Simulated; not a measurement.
# Hg4Fe2Sn2S8, r2SCAN: a self-consistent calculation at fixed positions

Program: an electronic-structure code (development build), plane waves with its own PAW datasets. The cell is a slab in vacuum. It was generated, and needn't be a real material.

## Input

Lengths are in Å, energies in eV and positions fractional. Keys for the starting density, mixing and convergence are left out.

```yaml
crystal:
  lattice:
    - [5.629187, 0.0, 0.0]
    - [3.159576, -9.982746, 0.0]
    - [0.0, 0.0, 22.80908725]
  atoms:
    - { symbol: Hg, position: [0.298856, 0.4311, 0.39698863] }
    - { symbol: Hg, position: [0.494946, 0.931259, 0.52841511] }
    - { symbol: Hg, position: [0.894895, 0.196231, 0.46232473] }
    - { symbol: Hg, position: [0.128543, 0.735379, 0.59508335] }
    - { symbol: Fe, position: [0.147876, 0.780154, 0.43744137] }
    - { symbol: Fe, position: [0.33223, 0.313537, 0.56255863] }
    - { symbol: Sn, position: [0.696328, 0.580901, 0.49953595] }
    - { symbol: Sn, position: [0.95743, 0.137537, 0.62734151] }
    - { symbol: S, position: [0.671745, 0.221927, 0.37265849] }
    - { symbol: S, position: [0.835567, 0.770549, 0.51983139] }
    - { symbol: S, position: [0.04996, 0.362333, 0.48546346] }
    - { symbol: S, position: [0.27012, 0.885303, 0.6220473] }
    - { symbol: S, position: [0.262855, 0.995738, 0.44421624] }
    - { symbol: S, position: [0.476594, 0.536991, 0.58942725] }
    - { symbol: S, position: [0.404338, 0.63577, 0.40257729] }
    - { symbol: S, position: [0.67973, 0.127915, 0.54847706] }
kpoints:
  mp_grid: { grid: [4, 2, 1], shift: [0.5, 0.5, 0.0] }
magnetization:
  spin_polarized: false
scf:
  occupations: { method: fermi_dirac }
  lower_state_search: "off"
hamiltonian:
  pseudopotentials: { kind: paw }
  xc: r2scan
efield:
  axis: 3
  dipole_correction: true
  amplitude: -0.238
basis:
  ecutwfc: 500
```

## Result

- Free energy: -83597.4570 eV per cell, -5224.8411 eV per atom (its zero depends on the PAW datasets)
- Energy extrapolated to zero smearing: -83597.2759 eV per cell
- Valence electrons: 188
- k-points at the start of the run: 4
- Spin: not polarised

Electrons near each atom are the smooth valence density's integral over a sphere (radii in Å: Hg 1.40, Fe 1.40, Sn 1.40, S 1.32). The spheres may overlap, only waves up to 11 Å⁻¹ are summed, and the values aren't ionic charges.

| Atom | Electrons |
|---|---|
| Hg 1 | 18.55 |
| Hg 2 | 18.97 |
| Hg 3 | 18.89 |
| Hg 4 | 19.08 |
| Fe 5 | 15.72 |
| Fe 6 | 15.22 |
| Sn 7 | 12.24 |
| Sn 8 | 12.10 |
| S 9 | 5.17 |
| S 10 | 5.81 |
| S 11 | 5.53 |
| S 12 | 5.71 |
| S 13 | 5.35 |
| S 14 | 5.32 |
| S 15 | 5.65 |
| S 16 | 5.46 |

Long-wave Fourier components of the smooth valence density, as its integral over the cell times exp(-iG·r), in electrons:

| h k l | d, Å | Re | Im |
|---|---|---|---|
| 0 0 1 | 22.809 | -165 | 7.54 |
| 0 0 2 | 11.405 | 107 | -10.3 |
| 0 1 0 | 9.983 | 1.34 | -0.70 |
| 0 1 1 | 9.145 | -9.06 | 13.8 |
| 0 1 -1 | 9.145 | 5.52 | -15.3 |
| 0 0 3 | 7.603 | -40.0 | 7.16 |
| 0 1 2 | 7.512 | 14.7 | -16.9 |
| 0 1 -2 | 7.512 | -7.54 | 24.2 |
| 0 1 3 | 6.048 | -17.2 | 10.6 |
| 0 1 -3 | 6.048 | 2.59 | -19.6 |
| 0 0 4 | 5.702 | -9.39 | -0.79 |
| 1 1 0 | 5.465 | 29.3 | 9.96 |
| 1 0 0 | 5.367 | 4.60 | -30.2 |
| 1 1 1 | 5.314 | -15.1 | -6.35 |

This state isn't known to be the ground state.
